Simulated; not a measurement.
# N6Mn, revPBE: a self-consistent calculation at fixed positions

Program: an electronic-structure code (development build), plane waves with its own PAW datasets. The system is an isolated atom, molecule or cluster in a periodic box.

## Input

Lengths are in Å, energies in eV and positions fractional. Keys for the starting density, mixing and convergence are left out.

```yaml
crystal:
  lattice:
    - [14.688166, 0.0, 0.0]
    - [0.0, 14.688166, 0.0]
    - [0.0, 0.0, 14.688166]
  atoms:
    - { symbol: "N", position: [0.377326173, 0.570825935, 0.41488282] }
    - { symbol: "N", position: [0.500012269, 0.358326881, 0.41488282] }
    - { symbol: "N", position: [0.377326173, 0.429159899, 0.585047297] }
    - { symbol: "N", position: [0.622698364, 0.570825935, 0.41488282] }
    - { symbol: "N", position: [0.500012269, 0.641658953, 0.585047297] }
    - { symbol: Mn, position: [0.5, 0.5, 0.5] }
    - { symbol: "N", position: [0.622698364, 0.429159899, 0.585047297] }
kpoints:
  mp_grid: { grid: [1, 1, 1], shift: [0.0, 0.0, 0.0] }
magnetization:
  spin_polarized: false
scf:
  occupations: { method: fermi_dirac }
  lower_state_search: "off"
hamiltonian:
  pseudopotentials: { kind: paw }
  xc: revpbe
basis:
  ecutwfc: 420
```

## Result

- Free energy: -6176.3342 eV per cell, -882.3335 eV per atom (its zero depends on the PAW datasets)
- Energy extrapolated to zero smearing: -6175.8240 eV per cell
- Valence electrons: 45
- k-points at the start of the run: 1
- Spin: not polarised

Electrons near each atom are the smooth valence density's integral over a sphere (radii in Å: N 1.02, Mn 1.40). The spheres may overlap, only waves up to 11 Å⁻¹ are summed, and the values aren't ionic charges.

| Atom | Electrons |
|---|---|
| N 1 | 4.05 |
| N 2 | 4.05 |
| N 3 | 4.05 |
| N 4 | 4.05 |
| N 5 | 4.05 |
| Mn 6 | 13.70 |
| N 7 | 4.05 |

Long-wave Fourier components of the smooth valence density, as its integral over the cell times exp(-iG·r), in electrons:

| h k l | d, Å | Re | Im |
|---|---|---|---|
| 0 0 1 | 14.688 | -40.0 | -0.01 |
| 0 1 0 | 14.688 | -38.5 | 0.00 |
| 1 0 0 | 14.688 | -38.5 | 0.00 |
| 0 1 1 | 10.386 | 34.8 | 0.01 |
| 0 1 -1 | 10.386 | 34.0 | 0.00 |
| 1 0 1 | 10.386 | 34.4 | 0.00 |
| 1 0 -1 | 10.386 | 34.4 | -0.01 |
| 1 1 0 | 10.386 | 32.8 | 0.00 |
| 1 -1 0 | 10.386 | 32.8 | 0.00 |
| 1 1 1 | 8.480 | -28.8 | 0.00 |
| 1 1 -1 | 8.480 | -30.4 | 0.00 |
| 1 -1 1 | 8.480 | -30.4 | 0.00 |
| 1 -1 -1 | 8.480 | -28.8 | 0.01 |
| 0 0 2 | 7.344 | 27.1 | 0.01 |

This state isn't known to be the ground state.
